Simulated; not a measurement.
# Er2Ni2Si3Ga, r2SCAN: a self-consistent calculation at fixed positions

Program: an electronic-structure code (development build), plane waves with its own PAW datasets. The cell is a crystal's, with a point defect. It was generated, and needn't be a real material.

## Input

Lengths are in Å, energies in eV and positions fractional. Keys for the starting density, mixing and convergence are left out.

```yaml
crystal:
  lattice:
    - [4.158893, 0.071794, 0.04694]
    - [1.929186, -8.13943, 0.2747]
    - [-0.046816, 0.11972, -4.11647]
  atoms:
    - { symbol: Er, position: [0.113474, 0.78242, 0.752742] }
    - { symbol: Er, position: [0.897957, 0.209771, 0.258359] }
    - { symbol: Ni, position: [0.312263, 0.349546, 0.756962] }
    - { symbol: Ni, position: [0.665067, 0.648301, 0.239529] }
    - { symbol: Si, position: [0.459217, 0.082253, 0.738303] }
    - { symbol: Si, position: [0.54032, 0.92079, 0.257465] }
    - { symbol: Si, position: [0.751533, 0.502736, 0.748241] }
    - { symbol: Ga, position: [0.251983, 0.50455, 0.246721] }
kpoints:
  mp_grid: { grid: [5, 3, 5], shift: [0.0, 0.5, 0.0] }
magnetization:
  spin_polarized: false
scf:
  occupations: { method: fermi_dirac }
  lower_state_search: standard
hamiltonian:
  pseudopotentials: { kind: paw }
  xc: r2scan
basis:
  ecutwfc: 500
```

## Result

- Free energy: -41596.9363 eV per cell, -5199.6170 eV per atom (its zero depends on the PAW datasets)
- Energy extrapolated to zero smearing: -41596.5408 eV per cell
- Valence electrons: 105
- k-points at the start of the run: 38
- Spin: not polarised

Electrons near each atom are the smooth valence density's integral over a sphere (radii in Å: Er 1.40, Ni 1.38, Si 1.40, Ga 1.40). The spheres may overlap, only waves up to 11 Å⁻¹ are summed, and the values aren't ionic charges.

| Atom | Electrons |
|---|---|
| Er 1 | 19.97 |
| Er 2 | 19.96 |
| Ni 3 | 18.03 |
| Ni 4 | 18.09 |
| Si 5 | 3.56 |
| Si 6 | 3.53 |
| Si 7 | 3.48 |
| Ga 8 | 12.36 |

Long-wave Fourier components of the smooth valence density, as its integral over the cell times exp(-iG·r), in electrons:

| h k l | d, Å | Re | Im |
|---|---|---|---|
| 0 1 0 | 8.161 | -20.8 | 0.44 |
| 0 0 1 | 4.110 | 1.01 | -8.44 |
| 0 2 0 | 4.080 | -25.4 | -2.36 |
| 1 0 0 | 4.063 | 8.88 | -10.4 |
| 1 1 0 | 3.993 | 9.23 | 7.06 |
| 0 1 -1 | 3.763 | 4.31 | -6.30 |
| 0 1 1 | 3.585 | -7.13 | 9.05 |
| 1 -1 0 | 3.363 | 12.6 | 10.8 |
| 1 2 0 | 3.246 | 12.5 | -5.89 |
| 0 2 -1 | 2.987 | 37.4 | 9.24 |
| 1 1 -1 | 2.920 | 31.0 | 2.55 |
| 1 0 -1 | 2.902 | -33.2 | -1.79 |
| 1 0 1 | 2.877 | 31.1 | 0.63 |
| 0 2 1 | 2.812 | -36.2 | -8.73 |

This state isn't known to be the ground state.
